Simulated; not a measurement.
# Co6P6, a composed functional: a self-consistent calculation at fixed positions

Program: an electronic-structure code (development build), plane waves with its own PAW datasets. The cell is a known structure type with other elements put in, at an estimated volume. It was generated, and needn't be a real material.

## Input

Lengths are in Å, energies in eV and positions fractional. Keys for the starting density, mixing and convergence are left out.

```yaml
crystal:
  lattice:
    - [5.210722, 3.008423, 0.0]
    - [5.210722, -3.008423, 0.0]
    - [0.0, 0.0, -4.832138]
  atoms:
    - { symbol: Co, position: [0.0029, 0.9971, 0.0011] }
    - { symbol: Co, position: [0.9971, 0.0029, 0.5011] }
    - { symbol: Co, position: [0.3263, 0.3403, 0.9994] }
    - { symbol: Co, position: [0.6737, 0.6597, 0.4994] }
    - { symbol: Co, position: [0.6597, 0.6737, 0.9994] }
    - { symbol: Co, position: [0.3403, 0.3263, 0.4994] }
    - { symbol: P, position: [0.3333, 0.6667, 0.2581] }
    - { symbol: P, position: [0.6667, 0.3333, 0.7581] }
    - { symbol: P, position: [0.6666, 0.0, 0.2459] }
    - { symbol: P, position: [0.3334, 0.0, 0.7459] }
    - { symbol: P, position: [0.0, 0.3334, 0.2459] }
    - { symbol: P, position: [0.0, 0.6666, 0.7459] }
kpoints:
  mp_grid: { grid: [4, 4, 4], shift: [0.0, 0.0, 0.5] }
magnetization:
  spin_polarized: false
scf:
  occupations: { method: fermi_dirac }
  lower_state_search: "off"
hamiltonian:
  pseudopotentials: { kind: paw }
  xc: { exchange: r2scan, correlation: pbe }
basis:
  ecutwfc: 500
```

## Result

- Free energy: -35345.5402 eV per cell, -2945.4617 eV per atom (its zero depends on the PAW datasets)
- Energy extrapolated to zero smearing: -35345.4214 eV per cell
- Valence electrons: 132
- k-points at the start of the run: 14
- Spin: not polarised

Electrons near each atom are the smooth valence density's integral over a sphere (radii in Å: Co 1.39, P 1.39). The spheres may overlap, only waves up to 11 Å⁻¹ are summed, and the values aren't ionic charges.

| Atom | Electrons |
|---|---|
| Co 1 | 17.32 |
| Co 2 | 17.32 |
| Co 3 | 17.32 |
| Co 4 | 17.32 |
| Co 5 | 17.32 |
| Co 6 | 17.32 |
| P 7 | 4.86 |
| P 8 | 4.86 |
| P 9 | 4.87 |
| P 10 | 4.87 |
| P 11 | 4.87 |
| P 12 | 4.87 |

Long-wave Fourier components of the smooth valence density, as its integral over the cell times exp(-iG·r), in electrons:

| h k l | d, Å | Re | Im |
|---|---|---|---|
| 1 0 0 | 5.211 | 0.03 | 0.00 |
| 0 1 0 | 5.211 | 0.03 | 0.00 |
| 1 1 0 | 5.211 | -0.03 | 0.00 |
| 0 1 1 | 3.543 | 0.00 | 1.38 |
| 0 1 -1 | 3.543 | 0.00 | 1.38 |
| 1 0 1 | 3.543 | 0.00 | -1.38 |
| 1 0 -1 | 3.543 | 0.00 | -1.38 |
| 1 -1 0 | 3.008 | 70.4 | 0.00 |
| 1 2 0 | 3.008 | 70.6 | 0.00 |
| 2 1 0 | 3.008 | 70.6 | 0.00 |
| 2 0 0 | 2.605 | 0.06 | 0.00 |
| 0 2 0 | 2.605 | 0.06 | 0.00 |
| 2 2 0 | 2.605 | 0.04 | 0.00 |
| 1 -1 1 | 2.554 | 5.76 | 3.26 |

This state isn't known to be the ground state.
